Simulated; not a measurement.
# HoEu2Na, r2SCAN: a self-consistent calculation at fixed positions

Program: an electronic-structure code (development build), plane waves with its own PAW datasets. The cell is a known structure type with other elements put in, at an estimated volume. It was generated, and needn't be a real material.

## Input

Lengths are in Å, energies in eV and positions fractional. Keys for the starting density, mixing and convergence are left out.

```yaml
crystal:
  lattice:
    - [2.1242502, 3.67930835, 0.0]
    - [-2.1242502, 3.67930835, 0.0]
    - [0.0, -2.45286861, 7.10415083]
  atoms:
    - { symbol: Ho, position: [0.0, 0.0, 0.0], spin: 4.0 }
    - { symbol: Eu, position: [0.25749, 0.25749, 0.77247], spin: -7.0 }
    - { symbol: Eu, position: [0.74251, 0.74251, 0.22753], spin: 7.0 }
    - { symbol: Na, position: [0.5, 0.5, 0.5] }
kpoints:
  mp_grid: { grid: [5, 5, 3], shift: [0.0, 0.0, 0.5] }
magnetization:
  spin_polarized: true
scf:
  occupations: { method: gaussian, width: 0.2778 }
hamiltonian:
  pseudopotentials: { kind: paw }
  xc: r2scan
basis:
  ecutwfc: 500
```

## Result

- Free energy: -30377.9675 eV per cell, -7594.4919 eV per atom (its zero depends on the PAW datasets)
- Energy extrapolated to zero smearing: -30377.8775 eV per cell
- Valence electrons: 64
- k-points at the start of the run: 38 (the crystal's symmetry wasn't imposed)
- Spin: collinear
- Total spin moment of the cell: about 3.6 μB

Electrons near each atom are the smooth valence density's integral over a sphere (radii in Å: Ho 1.40, Eu 1.40, Na 1.40). The spheres may overlap, only waves up to 11 Å⁻¹ are summed, and the values aren't ionic charges. The spin moments are the program's own, from other spheres that don't overlap.

| Atom | Electrons | Spin moment, μB |
|---|---|---|
| Ho 1 | 19.19 | 3.58 |
| Eu 2 | 14.98 | -6.89 |
| Eu 3 | 14.98 | 6.90 |
| Na 4 | 8.42 | -0.01 |

Long-wave Fourier components of the smooth valence density, as its integral over the cell times exp(-iG·r), in electrons:

| h k l | d, Å | Re | Im |
|---|---|---|---|
| 0 0 1 | 7.104 | 15.0 | 0.00 |
| 0 1 0 | 3.626 | 6.95 | -0.01 |
| 1 0 0 | 3.626 | 6.95 | -0.01 |
| 1 1 -1 | 3.626 | 6.95 | 0.00 |
| 0 0 2 | 3.552 | 0.80 | -0.01 |
| 1 1 0 | 3.478 | 0.08 | 0.00 |
| 0 1 -1 | 3.478 | 0.08 | 0.00 |
| 1 0 -1 | 3.478 | 0.08 | 0.00 |
| 0 1 1 | 3.028 | 39.1 | 0.00 |
| 1 0 1 | 3.028 | 39.1 | 0.00 |
| 1 1 -2 | 3.028 | 39.1 | 0.00 |
| 1 1 1 | 2.785 | 2.11 | 0.00 |
| 0 1 -2 | 2.785 | 2.11 | 0.00 |
| 1 0 -2 | 2.785 | 2.11 | 0.00 |

This state isn't known to be the ground state. An open f shell has many self-consistent states, and a run often ends in a higher one.
